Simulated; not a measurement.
# O8BaAsFe4, r2SCAN: a self-consistent calculation at fixed positions

Program: an electronic-structure code (development build), plane waves with its own PAW datasets. The cell is a known structure type with other elements put in, then strained and with its atoms displaced. It was generated, and needn't be a real material.

## Input

Lengths are in Å, energies in eV and positions fractional. Keys for the starting density, mixing and convergence are left out.

```yaml
crystal:
  lattice:
    - [5.38966, 0.021161, 0.009638]
    - [-2.676504, 4.623066, -0.00387]
    - [0.014366, 0.001633, 8.018282]
  atoms:
    - { symbol: O, position: [0.320563, 0.657284, 0.996276] }
    - { symbol: O, position: [0.654287, 0.337767, 0.010872] }
    - { symbol: Ba, position: [0.989242, 0.989675, 0.984356] }
    - { symbol: O, position: [0.335381, 0.990394, 0.29904] }
    - { symbol: O, position: [0.000492, 0.359426, 0.29532] }
    - { symbol: O, position: [0.658918, 0.651646, 0.294564] }
    - { symbol: O, position: [0.984635, 0.64438, 0.695346] }
    - { symbol: O, position: [0.647519, 0.994152, 0.707312] }
    - { symbol: O, position: [0.355459, 0.361395, 0.699453] }
    - { symbol: As, position: [0.013337, 0.002446, 0.508638] }
    - { symbol: Fe, position: [0.348272, 0.681808, 0.222202] }
    - { symbol: Fe, position: [0.331923, 0.663575, 0.768727] }
    - { symbol: Fe, position: [0.658285, 0.33073, 0.780103] }
    - { symbol: Fe, position: [0.672619, 0.335133, 0.225531] }
kpoints:
  mp_grid: { grid: [4, 4, 3], shift: [0.5, 0.0, 0.5] }
magnetization:
  spin_polarized: false
scf:
  occupations: { method: fermi_dirac }
  lower_state_search: "off"
hamiltonian:
  pseudopotentials: { kind: paw }
  xc: r2scan
basis:
  ecutwfc: 500
```

## Result

- Free energy: -33314.4107 eV per cell, -2379.6008 eV per atom (its zero depends on the PAW datasets)
- Energy extrapolated to zero smearing: -33314.2383 eV per cell
- Valence electrons: 137
- k-points at the start of the run: 24
- Spin: not polarised

Electrons near each atom are the smooth valence density's integral over a sphere (radii in Å: O 0.95, Ba 1.40, As 1.40, Fe 1.40). The spheres may overlap, only waves up to 11 Å⁻¹ are summed, and the values aren't ionic charges.

| Atom | Electrons |
|---|---|
| O 1 | 5.69 |
| O 2 | 5.73 |
| Ba 3 | 7.31 |
| O 4 | 5.64 |
| O 5 | 5.64 |
| O 6 | 5.65 |
| O 7 | 5.63 |
| O 8 | 5.66 |
| O 9 | 5.69 |
| As 10 | 13.33 |
| Fe 11 | 16.77 |
| Fe 12 | 16.92 |
| Fe 13 | 16.70 |
| Fe 14 | 17.06 |

Long-wave Fourier components of the smooth valence density, as its integral over the cell times exp(-iG·r), in electrons:

| h k l | d, Å | Re | Im |
|---|---|---|---|
| 0 0 1 | 8.018 | 5.11 | 1.23 |
| 1 0 0 | 4.675 | -16.9 | -0.05 |
| 1 -1 0 | 4.643 | -15.3 | -1.55 |
| 0 1 0 | 4.633 | -16.3 | 1.43 |
| 1 0 1 | 4.044 | -14.4 | 2.10 |
| 1 0 -1 | 4.033 | -16.7 | 1.24 |
| 1 -1 1 | 4.023 | -15.4 | 2.84 |
| 1 -1 -1 | 4.013 | -13.8 | -1.94 |
| 0 1 1 | 4.013 | -14.3 | -0.18 |
| 0 1 -1 | 4.011 | -15.4 | -0.53 |
| 0 0 2 | 4.009 | -47.4 | -1.67 |
| 1 0 2 | 3.048 | 32.0 | -1.61 |
| 1 -1 2 | 3.039 | 32.6 | -1.47 |
| 1 0 -2 | 3.038 | 33.0 | -1.82 |

This state isn't known to be the ground state.
